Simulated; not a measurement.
# B6Ru, r2SCAN: a self-consistent calculation at fixed positions

Program: an electronic-structure code (development build), plane waves with its own PAW datasets. The cell is a known structure type with other elements put in, then strained and with its atoms displaced. It was generated, and needn't be a real material.

## Input

Lengths are in Å, energies in eV and positions fractional. Keys for the starting density, mixing and convergence are left out.

```yaml
crystal:
  lattice:
    - [3.814007, 0.034838, 0.030365]
    - [0.034838, 3.863165, -0.005464]
    - [0.030365, -0.005464, 3.887512]
  atoms:
    - { symbol: B, position: [0.180026, 0.502526, 0.539205] }
    - { symbol: B, position: [0.48179, 0.204452, 0.464395] }
    - { symbol: B, position: [0.831829, 0.464447, 0.503638] }
    - { symbol: B, position: [0.4313, 0.791372, 0.493717] }
    - { symbol: B, position: [0.494312, 0.47437, 0.225629] }
    - { symbol: B, position: [0.460837, 0.485017, 0.76654] }
    - { symbol: Ru, position: [0.015792, 0.028584, 0.010252] }
kpoints:
  mp_grid: { grid: [5, 5, 5], shift: [0.0, 0.0, 0.0] }
magnetization:
  spin_polarized: false
scf:
  occupations: { method: tetrahedron }
  lower_state_search: "off"
hamiltonian:
  pseudopotentials: { kind: paw }
  xc: r2scan
basis:
  ecutwfc: 500
```

## Result

- Free energy: -6819.8339 eV per cell, -974.2620 eV per atom (its zero depends on the PAW datasets)
- Valence electrons: 34
- k-points at the start of the run: 63
- Spin: not polarised

Electrons near each atom are the smooth valence density's integral over a sphere (radii in Å: B 1.15, Ru 1.40). The spheres may overlap, only waves up to 11 Å⁻¹ are summed, and the values aren't ionic charges.

| Atom | Electrons |
|---|---|
| B 1 | 4.81 |
| B 2 | 4.34 |
| B 3 | 3.93 |
| B 4 | 4.03 |
| B 5 | 4.09 |
| B 6 | 4.18 |
| Ru 7 | 14.68 |

Long-wave Fourier components of the smooth valence density, as its integral over the cell times exp(-iG·r), in electrons:

| h k l | d, Å | Re | Im |
|---|---|---|---|
| 0 0 1 | 3.887 | 4.38 | -0.73 |
| 0 1 0 | 3.863 | 4.74 | -2.98 |
| 1 0 0 | 3.813 | 5.78 | -2.85 |
| 0 1 -1 | 2.744 | 10.7 | -0.34 |
| 1 0 1 | 2.744 | 10.1 | -0.18 |
| 1 1 0 | 2.739 | 9.66 | -1.81 |
| 0 1 1 | 2.736 | 9.82 | -2.48 |
| 1 0 -1 | 2.701 | 9.15 | -0.10 |
| 1 -1 0 | 2.689 | 8.68 | 0.72 |
| 1 1 1 | 2.249 | 7.41 | -2.45 |
| 1 1 -1 | 2.229 | 7.84 | -1.41 |
| 1 -1 1 | 2.225 | 8.04 | 0.03 |
| 1 -1 -1 | 2.198 | 8.98 | 1.02 |
| 0 0 2 | 1.944 | 6.65 | -0.83 |

This state isn't known to be the ground state.
